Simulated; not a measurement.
# Si2Ni4, PBE with spin-orbit coupling: a self-consistent calculation at fixed positions

Program: an electronic-structure code (development build), plane waves with its own PAW datasets. The cell is strained, with displaced atoms. It was generated, and needn't be a real material.

## Input

Lengths are in Å, energies in eV and positions fractional. Keys for the starting density, mixing and convergence are left out.

```yaml
crystal:
  lattice:
    - [3.843371, 0.07322, -0.000266]
    - [-1.858275, 3.296856, 0.011933]
    - [-0.000341, 0.017511, 4.967866]
  atoms:
    - { symbol: Si, position: [0.313382, 0.646319, 0.768575] }
    - { symbol: Si, position: [0.65879, 0.328685, 0.248499] }
    - { symbol: Ni, position: [0.98149, 0.970114, 0.968603], spin: 2, spin_axis: [-7.0e-05, 0.00352, 0.99999] }
    - { symbol: Ni, position: [0.940839, 0.933529, 0.521303], spin: 2, spin_axis: [-7.0e-05, 0.00352, 0.99999] }
    - { symbol: Ni, position: [0.378596, 0.687369, 0.244669], spin: 2, spin_axis: [-7.0e-05, 0.00352, 0.99999] }
    - { symbol: Ni, position: [0.633313, 0.330087, 0.764771], spin: 2, spin_axis: [-7.0e-05, 0.00352, 0.99999] }
kpoints:
  mp_grid: { grid: [5, 5, 4], shift: [0.0, 0.0, 0.0] }
magnetization:
  noncollinear: true
  spin_orbit: true
scf:
  occupations: { method: fermi_dirac }
hamiltonian:
  pseudopotentials: { kind: paw_fr }
  xc: pbe
basis:
  ecutwfc: 420
```

## Result

- Free energy: -24633.6844 eV per cell, -4105.6141 eV per atom (its zero depends on the PAW datasets)
- Energy extrapolated to zero smearing: -24633.6353 eV per cell
- Valence electrons: 80
- k-points at the start of the run: 100
- Spin: spinor wavefunctions, with every site's spin moment under 0.01 μB

Electrons near each atom are the smooth valence density's integral over a sphere (radii in Å: Si 1.40, Ni 1.38). The spheres may overlap, only waves up to 11 Å⁻¹ are summed, and the values aren't ionic charges.

| Atom | Electrons |
|---|---|
| Si 1 | 4.20 |
| Si 2 | 4.06 |
| Ni 3 | 18.26 |
| Ni 4 | 18.14 |
| Ni 5 | 18.39 |
| Ni 6 | 18.54 |

Long-wave Fourier components of the smooth valence density, as its integral over the cell times exp(-iG·r), in electrons:

| h k l | d, Å | Re | Im |
|---|---|---|---|
| 0 0 1 | 4.968 | 2.19 | 5.25 |
| 1 0 0 | 3.384 | 6.26 | 7.55 |
| 0 1 0 | 3.332 | 13.2 | 9.07 |
| 1 -1 0 | 3.274 | 17.3 | -1.85 |
| 1 0 1 | 2.801 | -18.8 | 2.36 |
| 1 0 -1 | 2.792 | 17.7 | -7.85 |
| 0 1 1 | 2.776 | 20.9 | -0.74 |
| 0 1 -1 | 2.758 | -21.0 | -6.18 |
| 1 -1 -1 | 2.739 | -24.0 | -5.70 |
| 1 -1 1 | 2.729 | 22.5 | 3.74 |
| 0 0 2 | 2.484 | -2.24 | 3.06 |
| 1 0 2 | 2.006 | 32.2 | 5.01 |
| 1 0 -2 | 1.999 | 34.8 | 3.72 |
| 0 1 2 | 1.998 | 30.4 | 6.00 |

This state isn't known to be the ground state.
